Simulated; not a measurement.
# SrZrO3, a composed functional: a self-consistent calculation at fixed positions

Program: an electronic-structure code (development build), plane waves with its own PAW datasets. The cell matches entry 1010424 of the Crystallography Open Database, at 0.982 times its volume per atom.

## Input

Lengths are in Å, energies in eV and positions fractional. Keys for the starting density, mixing and convergence are left out.

```yaml
crystal:
  lattice:
    - [4.063725, 0.0, 0.0]
    - [0.0, 4.063725, 0.0]
    - [0.0, 0.0, 4.063725]
  atoms:
    - { symbol: Sr, position: [0.5, 0.5, 0.5] }
    - { symbol: Zr, position: [0.0, 0.0, 0.0] }
    - { symbol: O, position: [0.5, 0.0, 0.0] }
    - { symbol: O, position: [0.0, 0.5, 0.0] }
    - { symbol: O, position: [0.0, 0.0, 0.5] }
kpoints:
  mp_grid: { grid: [5, 5, 5], shift: [0.5, 0.5, 0.5] }
magnetization:
  spin_polarized: false
scf:
  occupations: { method: fermi_dirac, width: 0.074 }
  lower_state_search: "off"
hamiltonian:
  pseudopotentials: { kind: paw }
  xc: { exchange: { slater: 0.23, pbe: 0.77 }, correlation: pbe }
basis:
  ecutwfc: 420
```

## Result

- Free energy: -9357.5979 eV per cell, -1871.5196 eV per atom (its zero depends on the PAW datasets)
- Energy extrapolated to zero smearing: -9357.5979 eV per cell
- Valence electrons: 40
- k-points at the start of the run: 10
- Spin: not polarised

Electrons near each atom are the smooth valence density's integral over a sphere (radii in Å: Sr 1.40, Zr 1.40, O 0.95). The spheres may overlap, only waves up to 11 Å⁻¹ are summed, and the values aren't ionic charges.

| Atom | Electrons |
|---|---|
| Sr 1 | 8.00 |
| Zr 2 | 10.87 |
| O 3 | 5.76 |
| O 4 | 5.76 |
| O 5 | 5.76 |

Long-wave Fourier components of the smooth valence density, as its integral over the cell times exp(-iG·r), in electrons:

| h k l | d, Å | Re | Im |
|---|---|---|---|
| 0 0 1 | 4.064 | 6.83 | 0.00 |
| 0 1 0 | 4.064 | 6.83 | 0.00 |
| 1 0 0 | 4.064 | 6.83 | 0.00 |
| 0 1 1 | 2.873 | 5.57 | 0.00 |
| 0 1 -1 | 2.873 | 5.57 | 0.00 |
| 1 0 1 | 2.873 | 5.57 | 0.00 |
| 1 0 -1 | 2.873 | 5.57 | 0.00 |
| 1 1 0 | 2.873 | 5.57 | 0.00 |
| 1 -1 0 | 2.873 | 5.57 | 0.00 |
| 1 1 1 | 2.346 | -10.1 | 0.00 |
| 1 1 -1 | 2.346 | -10.1 | 0.00 |
| 1 -1 1 | 2.346 | -10.1 | 0.00 |
| 1 -1 -1 | 2.346 | -10.1 | 0.00 |
| 0 0 2 | 2.032 | 15.0 | 0.00 |

This state isn't known to be the ground state.
